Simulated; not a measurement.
# TeO2Sn2, r2SCAN: a self-consistent calculation at fixed positions

Program: an electronic-structure code (development build), plane waves with its own PAW datasets. The cell is a known structure type with other elements put in, then strained and with its atoms displaced. It was generated, and needn't be a real material.

## Input

Lengths are in Å, energies in eV and positions fractional. Keys for the starting density, mixing and convergence are left out.

```yaml
crystal:
  lattice:
    - [-0.012009, 3.956031, 0.00441]
    - [3.922957, -0.012009, 0.01306]
    - [1.934831, 1.965041, -6.244128]
  atoms:
    - { symbol: Te, position: [0.009077, 0.010043, 0.9912] }
    - { symbol: O, position: [0.248379, 0.748227, 0.504475] }
    - { symbol: O, position: [0.756926, 0.256057, 0.496446] }
    - { symbol: Sn, position: [0.351306, 0.351888, 0.320689] }
    - { symbol: Sn, position: [0.665984, 0.664293, 0.673353] }
kpoints:
  mp_grid: { grid: [5, 5, 3], shift: [0.5, 0.5, 0.0] }
magnetization:
  spin_polarized: false
scf:
  occupations: { method: cold, width: 0.0374 }
  lower_state_search: "off"
hamiltonian:
  pseudopotentials: { kind: paw }
  xc: r2scan
basis:
  ecutwfc: 500
```

## Result

- Free energy: -20208.7350 eV per cell, -4041.7470 eV per atom (its zero depends on the PAW datasets)
- Energy extrapolated to zero smearing: -20208.7351 eV per cell
- Valence electrons: 56
- k-points at the start of the run: 38
- Spin: not polarised

Electrons near each atom are the smooth valence density's integral over a sphere (radii in Å: Te 1.40, O 0.95, Sn 1.40). The spheres may overlap, only waves up to 11 Å⁻¹ are summed, and the values aren't ionic charges.

| Atom | Electrons |
|---|---|
| Te 1 | 14.00 |
| O 2 | 5.69 |
| O 3 | 5.69 |
| Sn 4 | 12.06 |
| Sn 5 | 12.07 |

Long-wave Fourier components of the smooth valence density, as its integral over the cell times exp(-iG·r), in electrons:

| h k l | d, Å | Re | Im |
|---|---|---|---|
| 0 0 1 | 6.253 | -7.95 | 0.60 |
| 1 0 0 | 3.774 | 0.85 | -0.08 |
| 1 0 1 | 3.769 | 1.48 | 0.33 |
| 0 1 0 | 3.750 | 0.23 | -0.17 |
| 0 1 1 | 3.736 | 1.61 | 0.23 |
| 0 0 2 | 3.126 | 8.57 | 0.63 |
| 1 0 -1 | 2.873 | 23.9 | -2.12 |
| 0 1 -1 | 2.866 | 24.7 | -2.13 |
| 1 0 2 | 2.866 | 24.2 | 0.23 |
| 0 1 2 | 2.847 | 24.5 | 0.22 |
| 1 -1 0 | 2.794 | 15.4 | 0.03 |
| 1 1 1 | 2.777 | 15.2 | -1.59 |
| 1 -1 1 | 2.554 | 9.95 | 0.35 |
| 1 -1 -1 | 2.548 | 9.78 | -0.25 |

This state isn't known to be the ground state.
